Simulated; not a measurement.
# Mn2O4, PBE +U with spin-orbit coupling: a self-consistent calculation at fixed positions

Program: an electronic-structure code (development build), plane waves with its own PAW datasets. The cell is strained, with displaced atoms. It was generated, and needn't be a real material.

## Input

Lengths are in Å, energies in eV and positions fractional. Keys for the starting density, mixing and convergence are left out.

```yaml
crystal:
  lattice:
    - [4.483969, 0.022934, -0.088439]
    - [0.022934, 4.431019, 0.157538]
    - [-0.057705, 0.102792, 2.841592]
  atoms:
    - { symbol: Mn, position: [0.011692, 0.993415, 0.031836], spin: 4.5, spin_axis: [-0.02029, 0.03614, 0.99914] }
    - { symbol: Mn, position: [0.494303, 0.472685, 0.49209], spin: -4.5, spin_axis: [-0.02029, 0.03614, 0.99914] }
    - { symbol: O, position: [0.285152, 0.295142, 0.020827] }
    - { symbol: O, position: [0.195599, 0.80565, 0.479922] }
    - { symbol: O, position: [0.696229, 0.701568, 0.02383] }
    - { symbol: O, position: [0.802698, 0.203581, 0.525653] }
kpoints:
  mp_grid: { grid: [4, 4, 6], shift: [0.5, 0.0, 0.5] }
magnetization:
  noncollinear: true
  spin_orbit: true
scf:
  occupations: { method: fermi_dirac }
hamiltonian:
  pseudopotentials: { kind: paw_fr }
  xc: pbe
  hubbard:
    projectors: all-electron-ortho-atomic
    sites: [{ species: Mn, l: d, u_eff: 2.35 }]
basis:
  ecutwfc: 420
```

## Result

- Free energy: -10063.7043 eV per cell, -1677.2841 eV per atom (its zero depends on the PAW datasets)
- Energy extrapolated to zero smearing: -10063.7003 eV per cell
- Valence electrons: 54
- k-points at the start of the run: 96
- Spin: spinor wavefunctions
- Total spin moment of the cell: about (0.0, 0.0, 0.0) μB

Electrons near each atom are the smooth valence density's integral over a sphere (radii in Å: Mn 1.40, O 0.95). The spheres may overlap, only waves up to 11 Å⁻¹ are summed, and the values aren't ionic charges. The spin moments are the program's own, under a smooth weight round each atom that overlaps its neighbours', so an atom can show some of a neighbour's spin and they needn't add up to the total.

| Atom | Electrons | Spin moment (x, y, z), μB |
|---|---|---|
| Mn 1 | 16.29 | -0.07, 0.10, 2.52 |
| Mn 2 | 15.73 | 0.04, -0.09, -2.58 |
| O 3 | 5.78 | 0.00, 0.00, -0.16 |
| O 4 | 5.81 | -0.01, 0.02, 0.39 |
| O 5 | 5.67 | 0.00, 0.00, -0.11 |
| O 6 | 5.75 | 0.00, 0.00, 0.07 |

Eigenvalues of the Hubbard occupation matrices (spin and orbital together):

- Mn 1 3d: 0.13 0.16 0.24 0.30 0.36 0.46 0.47 0.98 0.98 0.99
- Mn 2 3d: 0.11 0.17 0.20 0.32 0.34 0.47 0.48 0.99 0.99 0.99

Long-wave Fourier components of the smooth valence density, as its integral over the cell times exp(-iG·r), in electrons:

| h k l | d, Å | Re | Im |
|---|---|---|---|
| 1 0 0 | 4.481 | 0.56 | -1.45 |
| 0 1 0 | 4.422 | 0.44 | -1.69 |
| 1 1 0 | 3.167 | 22.1 | 1.06 |
| 1 -1 0 | 3.128 | 22.4 | -2.41 |
| 0 0 1 | 2.834 | -0.18 | -3.52 |
| 0 1 1 | 2.468 | 14.1 | 0.86 |
| 1 0 -1 | 2.441 | 14.1 | 0.51 |
| 1 0 1 | 2.353 | 11.5 | -1.41 |
| 0 1 -1 | 2.312 | 11.3 | 2.74 |
| 2 0 0 | 2.240 | 5.23 | -1.37 |
| 0 2 0 | 2.211 | 4.76 | 3.67 |
| 1 -1 -1 | 2.188 | 12.7 | 3.80 |
| 1 1 1 | 2.137 | -12.0 | -3.19 |
| 1 1 -1 | 2.089 | -11.6 | -0.98 |

This state isn't known to be the ground state.
